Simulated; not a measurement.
# La2Se5Yb2In, PBE: a self-consistent calculation at fixed positions

Program: an electronic-structure code (development build), plane waves with its own PAW datasets. The cell is a crystal's, with a point defect. It was generated, and needn't be a real material.

## Input

Lengths are in Å, energies in eV and positions fractional. Keys for the starting density, mixing and convergence are left out.

```yaml
crystal:
  lattice:
    - [4.026251, 0.016234, 0.025063]
    - [1.986958, -6.458353, 0.007073]
    - [-0.061288, -0.00828, -9.867364]
  atoms:
    - { symbol: La, position: [0.711362, 0.498729, 0.755734] }
    - { symbol: La, position: [0.252687, 0.494149, 0.235686] }
    - { symbol: Se, position: [0.046775, 0.85222, 0.752565] }
    - { symbol: Se, position: [0.884315, 0.183982, 0.276162] }
    - { symbol: Yb, position: [0.034509, 0.004647, 0.983048] }
    - { symbol: Yb, position: [0.966181, 0.998638, 0.508896] }
    - { symbol: Se, position: [0.379195, 0.280896, 0.942425] }
    - { symbol: Se, position: [0.683358, 0.680207, 0.448274] }
    - { symbol: Se, position: [0.66381, 0.730929, 0.066684] }
    - { symbol: In, position: [0.403611, 0.270393, 0.556378] }
kpoints:
  mp_grid: { grid: [5, 3, 2], shift: [0.5, 0.5, 0.0] }
magnetization:
  spin_polarized: false
scf:
  occupations: { method: fermi_dirac }
  lower_state_search: "off"
hamiltonian:
  pseudopotentials: { kind: paw }
  xc: pbe
basis:
  ecutwfc: 420
```

## Result

- Free energy: -73046.3216 eV per cell, -7304.6322 eV per atom (its zero depends on the PAW datasets)
- Energy extrapolated to zero smearing: -73046.1762 eV per cell
- Valence electrons: 163
- k-points at the start of the run: 16
- Spin: not polarised

Electrons near each atom are the smooth valence density's integral over a sphere (radii in Å: La 1.40, Se 1.40, Yb 1.40, In 1.40). The spheres may overlap, only waves up to 11 Å⁻¹ are summed, and the values aren't ionic charges.

| Atom | Electrons |
|---|---|
| La 1 | 8.22 |
| La 2 | 8.23 |
| Se 3 | 15.28 |
| Se 4 | 15.19 |
| Yb 5 | 22.21 |
| Yb 6 | 22.37 |
| Se 7 | 15.19 |
| Se 8 | 15.05 |
| Se 9 | 15.15 |
| In 10 | 11.63 |

Long-wave Fourier components of the smooth valence density, as its integral over the cell times exp(-iG·r), in electrons:

| h k l | d, Å | Re | Im |
|---|---|---|---|
| 0 0 1 | 9.867 | 1.31 | 2.47 |
| 0 1 0 | 6.466 | 28.8 | -0.28 |
| 0 1 1 | 5.412 | -4.87 | 6.63 |
| 0 1 -1 | 5.404 | 6.81 | -8.08 |
| 0 0 2 | 4.933 | 37.3 | 6.58 |
| 0 1 2 | 3.925 | 36.3 | 3.43 |
| 0 1 -2 | 3.919 | 19.7 | 0.52 |
| 1 0 0 | 3.853 | 28.1 | 13.0 |
| 1 1 0 | 3.835 | 29.9 | 3.33 |
| 1 0 -1 | 3.604 | -18.1 | -16.6 |
| 1 1 -1 | 3.588 | 8.60 | -8.75 |
| 1 0 1 | 3.574 | 9.84 | -10.6 |
| 1 1 1 | 3.561 | -19.5 | 3.18 |
| 0 0 3 | 3.289 | 1.14 | 3.76 |

This state isn't known to be the ground state.
